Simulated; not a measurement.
# Ag2O2Ni, BLYP: a self-consistent calculation at fixed positions

Program: an electronic-structure code (development build), plane waves with its own PAW datasets. The cell matches entry 1528977 of the Crystallography Open Database, at 1.000 times its volume per atom.

## Input

Lengths are in Å, energies in eV and positions fractional. Keys for the starting density, mixing and convergence are left out.

```yaml
crystal:
  lattice:
    - [2.915425, 0.0, 0.0]
    - [-1.457713, 2.524835, 0.0]
    - [-1.457713, 0.841612, 8.032118]
  atoms:
    - { symbol: Ag, position: [0.2137, 0.7863, 0.6411] }
    - { symbol: Ag, position: [0.7863, 0.2137, 0.3589] }
    - { symbol: O, position: [0.3762, 0.6238, 0.1286] }
    - { symbol: O, position: [0.6238, 0.3762, 0.8714] }
    - { symbol: Ni, position: [0.0, 0.0, 0.0] }
kpoints:
  mp_grid: { grid: [7, 7, 3], shift: [0.0, 0.0, 0.0] }
magnetization:
  spin_polarized: false
scf:
  occupations: { method: fermi_dirac }
  lower_state_search: "off"
hamiltonian:
  pseudopotentials: { kind: paw }
  xc: blyp
basis:
  ecutwfc: 420
```

## Result

- Free energy: -22195.6115 eV per cell, -4439.1223 eV per atom (its zero depends on the PAW datasets)
- Energy extrapolated to zero smearing: -22195.5583 eV per cell
- Valence electrons: 68
- k-points at the start of the run: 44
- Spin: not polarised

Electrons near each atom are the smooth valence density's integral over a sphere (radii in Å: Ag 1.40, O 0.95, Ni 1.38). The spheres may overlap, only waves up to 11 Å⁻¹ are summed, and the values aren't ionic charges.

| Atom | Electrons |
|---|---|
| Ag 1 | 18.07 |
| Ag 2 | 18.07 |
| O 3 | 5.62 |
| O 4 | 5.62 |
| Ni 5 | 18.28 |

Long-wave Fourier components of the smooth valence density, as its integral over the cell times exp(-iG·r), in electrons:

| h k l | d, Å | Re | Im |
|---|---|---|---|
| 0 0 1 | 8.032 | 2.56 | 0.00 |
| 0 0 2 | 4.016 | 8.72 | 0.00 |
| 0 0 3 | 2.677 | 27.0 | 0.00 |
| 0 1 0 | 2.511 | 11.7 | 0.00 |
| 1 0 0 | 2.511 | 11.7 | 0.00 |
| 1 -1 -1 | 2.511 | 11.7 | 0.00 |
| 0 1 1 | 2.471 | -6.97 | 0.00 |
| 1 0 -1 | 2.471 | -6.97 | 0.00 |
| 1 -1 0 | 2.471 | -6.97 | 0.00 |
| 0 1 -1 | 2.329 | 16.8 | 0.00 |
| 1 -1 -2 | 2.329 | 16.8 | 0.00 |
| 1 0 1 | 2.329 | 16.8 | 0.00 |
| 0 1 2 | 2.236 | 34.0 | 0.00 |
| 1 0 -2 | 2.236 | 34.0 | 0.00 |

This state isn't known to be the ground state.
